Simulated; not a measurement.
# CrF6Mg, PBEsol +U: a self-consistent calculation at fixed positions

Program: an electronic-structure code (development build), plane waves with its own PAW datasets. The cell is strained, with displaced atoms. It was generated, and needn't be a real material.

## Input

Lengths are in Å, energies in eV and positions fractional. Keys for the starting density, mixing and convergence are left out.

```yaml
crystal:
  lattice:
    - [5.026102, 0.049794, 0.000204]
    - [-2.469928, 4.346158, -0.033433]
    - [-0.028573, -2.947154, 4.408514]
  atoms:
    - { symbol: Cr, position: [0.030718, 0.990095, 0.976847] }
    - { symbol: F, position: [0.247256, 0.895424, 0.753742] }
    - { symbol: F, position: [0.884897, 0.133736, 0.779145] }
    - { symbol: F, position: [0.648867, 0.477419, 0.728349] }
    - { symbol: F, position: [0.718678, 0.034633, 0.211977] }
    - { symbol: F, position: [0.151415, 0.904237, 0.255332] }
    - { symbol: F, position: [0.36861, 0.506527, 0.281645] }
    - { symbol: Mg, position: [0.479895, 0.006003, 0.491673] }
kpoints:
  mp_grid: { grid: [4, 5, 4], shift: [0.0, 0.0, 0.5] }
magnetization:
  spin_polarized: true
scf:
  occupations: { method: fermi_dirac, width: 0.018 }
hamiltonian:
  pseudopotentials: { kind: paw }
  xc: pbesol
  hubbard:
    projectors: all-electron-ortho-atomic
    sites: [{ species: Cr, l: d, u: 7.48, j: 0.97 }]
    double_counting: amf
total_charge: -2
basis:
  ecutwfc: 420
```

## Result

- Free energy: -10062.8098 eV per cell, -1257.8512 eV per atom (its zero depends on the PAW datasets)
- Energy extrapolated to zero smearing: -10062.8098 eV per cell
- Valence electrons: 68
- k-points at the start of the run: 40
- Spin: collinear, with every site's spin moment under 0.01 μB

Electrons near each atom are the smooth valence density's integral over a sphere (radii in Å: Cr 1.40, F 0.96, Mg 1.40). The spheres may overlap, only waves up to 11 Å⁻¹ are summed, and the values aren't ionic charges.

| Atom | Electrons |
|---|---|
| Cr 1 | 15.29 |
| F 2 | 6.94 |
| F 3 | 6.82 |
| F 4 | 6.86 |
| F 5 | 6.80 |
| F 6 | 6.87 |
| F 7 | 6.82 |
| Mg 8 | 11.27 |

Eigenvalues of the Hubbard occupation matrices (spin up; spin down):

- Cr 1 3d: 0.06 0.11 0.17 0.99 0.99; 0.06 0.11 0.17 0.99 0.99

Long-wave Fourier components of the smooth valence density, as its integral over the cell times exp(-iG·r), in electrons:

| h k l | d, Å | Re | Im |
|---|---|---|---|
| 0 0 1 | 4.386 | 3.51 | 1.30 |
| 0 1 -1 | 4.166 | 3.13 | 0.75 |
| 1 0 0 | 4.159 | 2.13 | -3.72 |
| 1 -1 0 | 4.095 | 3.70 | -4.04 |
| 1 0 -1 | 3.667 | 25.5 | -3.21 |
| 1 -1 1 | 3.624 | 24.0 | 0.54 |
| 0 1 0 | 3.615 | 25.6 | 1.03 |
| 0 1 -2 | 2.647 | 8.53 | -2.72 |
| 1 0 1 | 2.624 | 11.4 | 5.05 |
| 1 -1 -1 | 2.607 | 6.19 | 1.28 |
| 1 1 -1 | 2.542 | -0.26 | -4.47 |
| 2 -1 0 | 2.513 | 1.21 | -1.32 |
| 1 -2 1 | 2.499 | 3.34 | 0.56 |
| 1 0 -2 | 2.265 | -2.82 | -4.02 |

This state isn't known to be the ground state.
